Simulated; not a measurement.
# Ce2In2S4O2Se, PBE: a self-consistent calculation at fixed positions

Program: an electronic-structure code (development build), plane waves with its own PAW datasets. The cell is a crystal's, with a point defect. It was generated, and needn't be a real material.

## Input

Lengths are in Å, energies in eV and positions fractional. Keys for the starting density, mixing and convergence are left out.

```yaml
crystal:
  lattice:
    - [4.214119, -0.011881, -0.018144]
    - [-0.011863, 4.287022, 0.003062]
    - [-0.057789, 0.009767, 13.704066]
  atoms:
    - { symbol: Ce, position: [0.278979, 0.232925, 0.097924] }
    - { symbol: Ce, position: [0.792204, 0.741994, 0.90663] }
    - { symbol: In, position: [0.163253, 0.278845, 0.608287] }
    - { symbol: In, position: [0.748907, 0.714047, 0.374726] }
    - { symbol: S, position: [0.280693, 0.272217, 0.377699] }
    - { symbol: S, position: [0.681882, 0.820993, 0.586073] }
    - { symbol: S, position: [0.328748, 0.227405, 0.764401] }
    - { symbol: S, position: [0.734728, 0.791611, 0.217933] }
    - { symbol: O, position: [0.737446, 0.207914, 0.996471] }
    - { symbol: O, position: [0.213142, 0.74555, 0.008274] }
    - { symbol: Se, position: [0.239119, 0.940991, 0.304457] }
kpoints:
  mp_grid: { grid: [4, 4, 2], shift: [0.0, 0.5, 0.5] }
magnetization:
  spin_polarized: false
scf:
  occupations: { method: fermi_dirac }
  lower_state_search: "off"
hamiltonian:
  pseudopotentials: { kind: paw }
  xc: pbe
basis:
  ecutwfc: 420
```

## Result

- Free energy: -34561.5887 eV per cell, -3141.9626 eV per atom (its zero depends on the PAW datasets)
- Energy extrapolated to zero smearing: -34561.2850 eV per cell
- Valence electrons: 102
- k-points at the start of the run: 16
- Spin: not polarised

Electrons near each atom are the smooth valence density's integral over a sphere (radii in Å: Ce 1.40, In 1.40, S 1.32, O 0.95, Se 1.40). The spheres may overlap, only waves up to 11 Å⁻¹ are summed, and the values aren't ionic charges.

| Atom | Electrons |
|---|---|
| Ce 1 | 9.23 |
| Ce 2 | 9.22 |
| In 3 | 11.38 |
| In 4 | 11.83 |
| S 5 | 6.29 |
| S 6 | 5.08 |
| S 7 | 5.32 |
| S 8 | 5.62 |
| O 9 | 5.61 |
| O 10 | 5.63 |
| Se 11 | 16.22 |

Long-wave Fourier components of the smooth valence density, as its integral over the cell times exp(-iG·r), in electrons:

| h k l | d, Å | Re | Im |
|---|---|---|---|
| 0 0 1 | 13.704 | -0.77 | -17.0 |
| 0 0 2 | 6.852 | 2.16 | 8.36 |
| 0 0 3 | 4.568 | 29.6 | 8.76 |
| 0 1 0 | 4.287 | 12.7 | 4.44 |
| 1 0 0 | 4.214 | 2.35 | -11.3 |
| 0 1 1 | 4.093 | 12.1 | -11.0 |
| 0 1 -1 | 4.090 | -12.9 | 10.1 |
| 1 0 -1 | 4.037 | 4.23 | 2.04 |
| 1 0 1 | 4.018 | -6.36 | 6.11 |
| 0 1 2 | 3.636 | -30.3 | 0.66 |
| 0 1 -2 | 3.632 | 13.5 | -6.80 |
| 1 0 -2 | 3.603 | 14.3 | 10.6 |
| 1 0 2 | 3.576 | -9.12 | 8.22 |
| 0 0 4 | 3.426 | -11.7 | -16.3 |

This state isn't known to be the ground state.
